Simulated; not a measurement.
# Rh4Se8, PBE: a self-consistent calculation at fixed positions

Program: an electronic-structure code (development build), plane waves with its own PAW datasets. The cell is strained, with displaced atoms. It was generated, and needn't be a real material.

## Input

Lengths are in Å, energies in eV and positions fractional. Keys for the starting density, mixing and convergence are left out.

```yaml
crystal:
  lattice:
    - [6.07071, -0.077076, 0.219745]
    - [-0.077076, 5.848537, 0.008692]
    - [0.219745, 0.008692, 5.987845]
  atoms:
    - { symbol: Rh, position: [0.026373, 0.015813, 0.95578] }
    - { symbol: Rh, position: [0.490452, 0.978346, 0.513452] }
    - { symbol: Rh, position: [0.484718, 0.537147, 0.992571] }
    - { symbol: Rh, position: [0.968376, 0.497735, 0.526027] }
    - { symbol: Se, position: [0.368325, 0.379811, 0.373558] }
    - { symbol: Se, position: [0.12375, 0.618235, 0.861507] }
    - { symbol: Se, position: [0.886581, 0.141341, 0.637778] }
    - { symbol: Se, position: [0.612828, 0.894981, 0.077744] }
    - { symbol: Se, position: [0.637126, 0.629503, 0.637931] }
    - { symbol: Se, position: [0.885254, 0.409321, 0.120544] }
    - { symbol: Se, position: [0.112845, 0.866885, 0.388352] }
    - { symbol: Se, position: [0.390297, 0.092905, 0.856063] }
kpoints:
  mp_grid: { grid: [3, 3, 3], shift: [0.0, 0.0, 0.0] }
magnetization:
  spin_polarized: false
scf:
  occupations: { method: fermi_dirac }
hamiltonian:
  pseudopotentials: { kind: paw }
  xc: pbe
basis:
  ecutwfc: 420
```

## Result

- Free energy: -69365.4883 eV per cell, -5780.4574 eV per atom (its zero depends on the PAW datasets)
- Energy extrapolated to zero smearing: -69365.3670 eV per cell
- Valence electrons: 196
- k-points at the start of the run: 14
- Spin: not polarised

Electrons near each atom are the smooth valence density's integral over a sphere (radii in Å: Rh 1.40, Se 1.40). The spheres may overlap, only waves up to 11 Å⁻¹ are summed, and the values aren't ionic charges.

| Atom | Electrons |
|---|---|
| Rh 1 | 16.58 |
| Rh 2 | 16.52 |
| Rh 3 | 16.57 |
| Rh 4 | 16.87 |
| Se 5 | 15.00 |
| Se 6 | 15.32 |
| Se 7 | 15.45 |
| Se 8 | 15.32 |
| Se 9 | 15.49 |
| Se 10 | 15.05 |
| Se 11 | 15.07 |
| Se 12 | 15.58 |

Long-wave Fourier components of the smooth valence density, as its integral over the cell times exp(-iG·r), in electrons:

| h k l | d, Å | Re | Im |
|---|---|---|---|
| 1 0 0 | 6.057 | 1.27 | -1.90 |
| 0 0 1 | 5.976 | 1.22 | 16.4 |
| 0 1 0 | 5.847 | -0.77 | 6.68 |
| 1 0 1 | 4.418 | -7.06 | 0.88 |
| 1 -1 0 | 4.263 | -6.70 | 1.11 |
| 0 1 1 | 4.188 | 0.13 | 9.05 |
| 0 1 -1 | 4.170 | 3.56 | -3.77 |
| 1 1 0 | 4.153 | -5.82 | -11.4 |
| 1 0 -1 | 4.107 | -1.58 | -3.20 |
| 1 -1 1 | 3.552 | 7.79 | 6.19 |
| 1 1 1 | 3.498 | 16.1 | -1.89 |
| 1 -1 -1 | 3.394 | 12.2 | 9.19 |
| 1 1 -1 | 3.329 | 3.88 | -0.64 |
| 2 0 0 | 3.029 | 47.5 | 4.00 |

This state isn't known to be the ground state.
